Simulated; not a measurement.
# Pb2Ti2O6, r2SCAN: a self-consistent calculation at fixed positions

Program: an electronic-structure code (development build), plane waves with its own PAW datasets. The cell matches entry 2107531 of the Crystallography Open Database, at 1.027 times its volume per atom.

## Input

Lengths are in Å, energies in eV and positions fractional. Keys for the starting density, mixing and convergence are left out.

```yaml
crystal:
  lattice:
    - [3.99988341, 0.0, 3.99988341]
    - [0.0, 3.99988341, 0.0]
    - [3.99988341, 0.0, -3.99988341]
  atoms:
    - { symbol: Pb, position: [0.0, 0.0, 0.0] }
    - { symbol: Pb, position: [0.5, 0.0, 0.5] }
    - { symbol: Ti, position: [0.0, 0.5, 0.5] }
    - { symbol: Ti, position: [0.5, 0.5, 0.0] }
    - { symbol: O, position: [0.25, 0.5, 0.75] }
    - { symbol: O, position: [0.75, 0.5, 0.25] }
    - { symbol: O, position: [0.0, 0.0, 0.5] }
    - { symbol: O, position: [0.5, 0.0, 0.0] }
    - { symbol: O, position: [0.25, 0.5, 0.25] }
    - { symbol: O, position: [0.75, 0.5, 0.75] }
kpoints:
  mp_grid: { grid: [3, 5, 3], shift: [0.0, 0.5, 0.0] }
magnetization:
  spin_polarized: true
scf:
  occupations: { method: gaussian, width: 0.0424 }
hamiltonian:
  pseudopotentials: { kind: paw }
  xc: r2scan
basis:
  ecutwfc: 500
```

## Result

- Free energy: -32271.3574 eV per cell, -3227.1357 eV per atom (its zero depends on the PAW datasets)
- Energy extrapolated to zero smearing: -32271.3574 eV per cell
- Valence electrons: 88
- k-points at the start of the run: 9
- Spin: collinear, with every site's spin moment under 0.01 μB

Electrons near each atom are the smooth valence density's integral over a sphere (radii in Å: Pb 1.40, Ti 1.40, O 0.95). The spheres may overlap, only waves up to 11 Å⁻¹ are summed, and the values aren't ionic charges.

| Atom | Electrons |
|---|---|
| Pb 1 | 11.74 |
| Pb 2 | 11.74 |
| Ti 3 | 11.58 |
| Ti 4 | 11.58 |
| O 5 | 5.70 |
| O 6 | 5.70 |
| O 7 | 5.70 |
| O 8 | 5.70 |
| O 9 | 5.70 |
| O 10 | 5.70 |

Long-wave Fourier components of the smooth valence density, as its integral over the cell times exp(-iG·r), in electrons:

| h k l | d, Å | Re | Im |
|---|---|---|---|
| 0 1 0 | 4.000 | -8.70 | 0.00 |
| 1 0 1 | 4.000 | -8.69 | 0.00 |
| 1 0 -1 | 4.000 | -8.69 | 0.00 |
| 0 0 2 | 2.828 | 18.8 | 0.00 |
| 1 1 1 | 2.828 | 18.8 | 0.00 |
| 1 1 -1 | 2.828 | 18.8 | 0.00 |
| 1 -1 1 | 2.828 | 18.8 | 0.00 |
| 1 -1 -1 | 2.828 | 18.8 | 0.00 |
| 2 0 0 | 2.828 | 18.8 | 0.00 |
| 0 1 2 | 2.309 | 21.5 | 0.00 |
| 0 1 -2 | 2.309 | 21.5 | 0.00 |
| 2 1 0 | 2.309 | 21.5 | 0.00 |
| 2 -1 0 | 2.309 | 21.5 | 0.00 |
| 0 2 0 | 2.000 | 36.4 | 0.00 |

This state isn't known to be the ground state.
